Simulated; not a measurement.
# NaBa2ReF6, r2SCAN with spin-orbit coupling: a self-consistent calculation at fixed positions

Program: an electronic-structure code (development build), plane waves with its own PAW datasets. The cell is a known structure type with other elements put in, at an estimated volume. It was generated, and needn't be a real material.

## Input

Lengths are in Å, energies in eV and positions fractional. Keys for the starting density, mixing and convergence are left out.

```yaml
crystal:
  lattice:
    - [0.0, 4.2758, 4.2758]
    - [4.2758, 0.0, 4.2758]
    - [4.2758, 4.2758, 0.0]
  atoms:
    - { symbol: Na, position: [0.5, 0.5, 0.5] }
    - { symbol: Ba, position: [0.25, 0.25, 0.25] }
    - { symbol: Ba, position: [0.75, 0.75, 0.75] }
    - { symbol: Re, position: [0.0, 0.0, 0.0] }
    - { symbol: F, position: [0.776, 0.224, 0.224] }
    - { symbol: F, position: [0.224, 0.776, 0.224] }
    - { symbol: F, position: [0.224, 0.776, 0.776] }
    - { symbol: F, position: [0.776, 0.224, 0.776] }
    - { symbol: F, position: [0.224, 0.224, 0.776] }
    - { symbol: F, position: [0.776, 0.776, 0.224] }
kpoints:
  mp_grid: { grid: [4, 4, 4], shift: [0.0, 0.0, 0.0] }
magnetization:
  noncollinear: true
  spin_orbit: true
scf:
  occupations: { method: fermi_dirac }
hamiltonian:
  pseudopotentials: { kind: paw_fr }
  xc: r2scan
basis:
  ecutwfc: 500
```

## Result

- Free energy: -29110.4716 eV per cell, -2911.0472 eV per atom (its zero depends on the PAW datasets)
- Energy extrapolated to zero smearing: -29110.3647 eV per cell
- Valence electrons: 86
- k-points at the start of the run: 8
- Spin: spinor wavefunctions, with every site's spin moment under 0.01 μB

Electrons near each atom are the smooth valence density's integral over a sphere (radii in Å: Na 1.40, Ba 1.40, Re 1.40, F 0.96). The spheres may overlap, only waves up to 11 Å⁻¹ are summed, and the values aren't ionic charges.

| Atom | Electrons |
|---|---|
| Na 1 | 8.35 |
| Ba 2 | 7.36 |
| Ba 3 | 7.36 |
| Re 4 | 15.05 |
| F 5 | 6.81 |
| F 6 | 6.81 |
| F 7 | 6.81 |
| F 8 | 6.81 |
| F 9 | 6.81 |
| F 10 | 6.81 |

Long-wave Fourier components of the smooth valence density, as its integral over the cell times exp(-iG·r), in electrons:

| h k l | d, Å | Re | Im |
|---|---|---|---|
| 0 0 1 | 4.937 | 10.3 | 0.00 |
| 0 1 0 | 4.937 | 10.3 | 0.00 |
| 1 0 0 | 4.937 | 10.3 | 0.00 |
| 1 1 1 | 4.937 | 10.3 | 0.00 |
| 0 1 1 | 4.276 | 20.5 | 0.00 |
| 1 0 1 | 4.276 | 20.5 | 0.00 |
| 1 1 0 | 4.276 | 20.5 | 0.00 |
| 0 1 -1 | 3.023 | 12.1 | 0.00 |
| 1 0 -1 | 3.023 | 12.1 | 0.00 |
| 1 1 2 | 3.023 | 12.1 | 0.00 |
| 1 2 1 | 3.023 | 12.1 | 0.00 |
| 1 -1 0 | 3.023 | 12.1 | 0.00 |
| 2 1 1 | 3.023 | 12.1 | 0.00 |
| 0 1 2 | 2.578 | -0.66 | 0.00 |

This state isn't known to be the ground state.
